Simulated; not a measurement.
# Ca3MnO, PBE0: a self-consistent calculation at fixed positions

Program: an electronic-structure code (development build), plane waves with its own PAW datasets. The cell is a known structure type with other elements put in, at an estimated volume. It was generated, and needn't be a real material.

## Input

Lengths are in Å, energies in eV and positions fractional. Keys for the starting density, mixing and convergence are left out.

```yaml
crystal:
  lattice:
    - [4.634263, 0.0, 0.0]
    - [0.0, 4.634263, 0.0]
    - [0.0, 0.0, 4.634263]
  atoms:
    - { symbol: Ca, position: [0.0, 0.5, 0.5] }
    - { symbol: Ca, position: [0.5, 0.0, 0.5] }
    - { symbol: Ca, position: [0.5, 0.5, 0.0] }
    - { symbol: Mn, position: [0.0, 0.0, 0.0], spin: 4.5 }
    - { symbol: O, position: [0.5, 0.5, 0.5] }
kpoints:
  mp_grid: { grid: [4, 4, 4], shift: [0, 0, 0] }
magnetization:
  spin_polarized: true
scf:
  occupations: { method: cold, width: 0.1026 }
hamiltonian:
  pseudopotentials: { kind: paw }
  xc: pbe0
basis:
  ecutwfc: 420
```

## Result

- Free energy: -9921.1832 eV per cell, -1984.2366 eV per atom (its zero depends on the PAW datasets)
- Energy extrapolated to zero smearing: -9921.1829 eV per cell
- Valence electrons: 51
- k-points at the start of the run: 10
- Spin: collinear
- Total spin moment of the cell: about 5.5 μB

Electrons near each atom are the smooth valence density's integral over a sphere (radii in Å: Ca 1.40, Mn 1.40, O 0.95). The spheres may overlap, only waves up to 11 Å⁻¹ are summed, and the values aren't ionic charges. The spin moments are the program's own, from other spheres that don't overlap.

| Atom | Electrons | Spin moment, μB |
|---|---|---|
| Ca 1 | 8.62 | 0.02 |
| Ca 2 | 8.62 | 0.02 |
| Ca 3 | 8.62 | 0.02 |
| Mn 4 | 13.88 | 4.90 |
| O 5 | 5.76 | 0.01 |

Long-wave Fourier components of the smooth valence density, as its integral over the cell times exp(-iG·r), in electrons:

| h k l | d, Å | Re | Im |
|---|---|---|---|
| 0 0 1 | 4.634 | -0.23 | 0.00 |
| 0 1 0 | 4.634 | -0.23 | 0.00 |
| 1 0 0 | 4.634 | -0.23 | 0.00 |
| 0 1 1 | 3.277 | 9.53 | 0.00 |
| 0 1 -1 | 3.277 | 9.53 | 0.00 |
| 1 0 1 | 3.277 | 9.53 | 0.00 |
| 1 0 -1 | 3.277 | 9.53 | 0.00 |
| 1 1 0 | 3.277 | 9.53 | 0.00 |
| 1 -1 0 | 3.277 | 9.53 | 0.00 |
| 1 1 1 | 2.676 | 20.3 | 0.00 |
| 1 1 -1 | 2.676 | 20.3 | 0.00 |
| 1 -1 1 | 2.676 | 20.3 | 0.00 |
| 1 -1 -1 | 2.676 | 20.3 | 0.00 |
| 0 0 2 | 2.317 | 25.6 | 0.00 |

This state isn't known to be the ground state.
